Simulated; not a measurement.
# PuO2, PBE +U with spin-orbit coupling: a self-consistent calculation at fixed positions

Program: an electronic-structure code (development build), plane waves with its own PAW datasets. The cell is a known structure type with other elements put in, at an estimated volume. It was generated, and needn't be a real material.

## Input

Lengths are in Å, energies in eV and positions fractional. Keys for the starting density, mixing and convergence are left out.

```yaml
crystal:
  lattice:
    - [0.0, 2.70011244, 2.70011244]
    - [2.70011244, 0.0, 2.70011244]
    - [2.70011244, 2.70011244, 0.0]
  atoms:
    - { symbol: Pu, position: [0.0, 0.0, 0.0] }
    - { symbol: O, position: [0.25, 0.25, 0.25] }
    - { symbol: O, position: [0.75, 0.75, 0.75] }
kpoints:
  mp_grid: { grid: [6, 6, 6], shift: [0.0, 0.0, 0.0] }
magnetization:
  noncollinear: true
  spin_orbit: true
scf:
  occupations: { method: fermi_dirac, width: 0.0602 }
hamiltonian:
  pseudopotentials: { kind: paw_fr }
  xc: pbe
  hubbard:
    projectors: all-electron-ortho-atomic
    sites: [{ species: Pu, l: f, u_eff: 3.34 }]
basis:
  ecutwfc: 420
```

## Result

- Free energy: -16306.6305 eV per cell, -5435.5435 eV per atom (its zero depends on the PAW datasets)
- Energy extrapolated to zero smearing: -16306.6305 eV per cell
- Valence electrons: 28
- k-points at the start of the run: 16
- Spin: spinor wavefunctions, with every site's spin moment under 0.01 μB

Electrons near each atom are the smooth valence density's integral over a sphere (radii in Å: Pu 1.40, O 0.95). The spheres may overlap, only waves up to 11 Å⁻¹ are summed, and the values aren't ionic charges.

| Atom | Electrons |
|---|---|
| Pu 1 | 13.17 |
| O 2 | 5.74 |
| O 3 | 5.74 |

Eigenvalues of the Hubbard occupation matrices (spin and orbital together):

- Pu 1 5f: 0.04 0.04 0.04 0.04 0.05 0.05 0.05 0.05 0.17 0.17 0.99 0.99 0.99 0.99

Long-wave Fourier components of the smooth valence density, as the integral over the cell of the density times exp(-iG·r), in electrons:

| h k l | d, Å | Re | Im |
|---|---|---|---|
| 0 0 1 | 3.118 | 7.72 | 0.00 |
| 0 1 0 | 3.118 | 7.72 | 0.00 |
| 1 0 0 | 3.118 | 7.72 | 0.00 |
| 1 1 1 | 3.118 | 7.72 | 0.00 |
| 0 1 1 | 2.700 | -2.13 | 0.00 |
| 1 0 1 | 2.700 | -2.13 | 0.00 |
| 1 1 0 | 2.700 | -2.13 | 0.00 |
| 1 2 1 | 1.909 | 8.69 | 0.00 |
| 2 1 1 | 1.909 | 8.69 | 0.00 |
| 0 1 -1 | 1.909 | 8.69 | 0.00 |
| 1 0 -1 | 1.909 | 8.69 | 0.00 |
| 1 1 2 | 1.909 | 8.69 | 0.00 |
| 1 -1 0 | 1.909 | 8.69 | 0.00 |
| 0 1 2 | 1.628 | 1.69 | 0.00 |

A later search on this cell and these settings reached a lower state, so the state above isn't the ground state. An open f shell has many self-consistent states, and a run often ends in a higher one.
